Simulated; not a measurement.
# Yb2Te2, a composed functional: a self-consistent calculation at fixed positions

Program: an electronic-structure code (development build), plane waves with its own PAW datasets. The cell is strained, with displaced atoms. It was generated, and needn't be a real material.

## Input

Lengths are in Å, energies in eV and positions fractional. Keys for the starting density, mixing and convergence are left out.

```yaml
crystal:
  lattice:
    - [-3.232788, -0.100588, 3.152947]
    - [3.323278, 0.023762, 3.243437]
    - [0.12435, 6.382355, -0.076826]
  atoms:
    - { symbol: Yb, position: [0.956551, 0.996682, 0.980548] }
    - { symbol: Yb, position: [0.469518, 0.495511, 0.485082] }
    - { symbol: Te, position: [0.99043, 0.939044, 0.472728] }
    - { symbol: Te, position: [0.559541, 0.461293, 0.014604] }
kpoints:
  mp_grid: { grid: [4, 4, 3], shift: [0.5, 0.0, 0.5] }
magnetization:
  spin_polarized: false
scf:
  occupations: { method: gaussian, width: 0.0372 }
  lower_state_search: "off"
hamiltonian:
  pseudopotentials: { kind: paw }
  xc: { exchange: { b88: 0.23, slater: 0.77 }, correlation: pbe }
basis:
  ecutwfc: 420
```

## Result

- Free energy: -40767.1106 eV per cell, -10191.7777 eV per atom (its zero depends on the PAW datasets)
- Energy extrapolated to zero smearing: -40767.1106 eV per cell
- Valence electrons: 80
- k-points at the start of the run: 24
- Spin: not polarised

Electrons near each atom are the smooth valence density's integral over a sphere (radii in Å: Yb 1.40, Te 1.40). The spheres may overlap, only waves up to 11 Å⁻¹ are summed, and the values aren't ionic charges.

| Atom | Electrons |
|---|---|
| Yb 1 | 22.03 |
| Yb 2 | 22.00 |
| Te 3 | 14.18 |
| Te 4 | 14.20 |

Long-wave Fourier components of the smooth valence density, as the integral over the cell of the density times exp(-iG·r), in electrons:

| h k l | d, Å | Re | Im |
|---|---|---|---|
| 0 0 1 | 6.377 | 0.09 | -3.08 |
| 0 1 0 | 4.642 | -0.55 | 1.54 |
| 1 0 0 | 4.511 | 0.47 | 6.87 |
| 0 1 1 | 3.770 | 16.0 | -2.76 |
| 1 0 -1 | 3.762 | 14.7 | 8.98 |
| 0 1 -1 | 3.736 | 15.2 | -9.12 |
| 1 0 1 | 3.608 | 13.8 | 14.5 |
| 1 -1 0 | 3.275 | 51.6 | -1.92 |
| 1 1 0 | 3.196 | 51.7 | 11.6 |
| 0 0 2 | 3.189 | 52.3 | 8.81 |
| 1 -1 -1 | 2.961 | -0.26 | 0.75 |
| 1 1 -1 | 2.886 | 0.23 | -2.02 |
| 1 -1 1 | 2.868 | -2.66 | -2.72 |
| 1 1 1 | 2.830 | 0.84 | -5.56 |

This state isn't known to be the ground state.
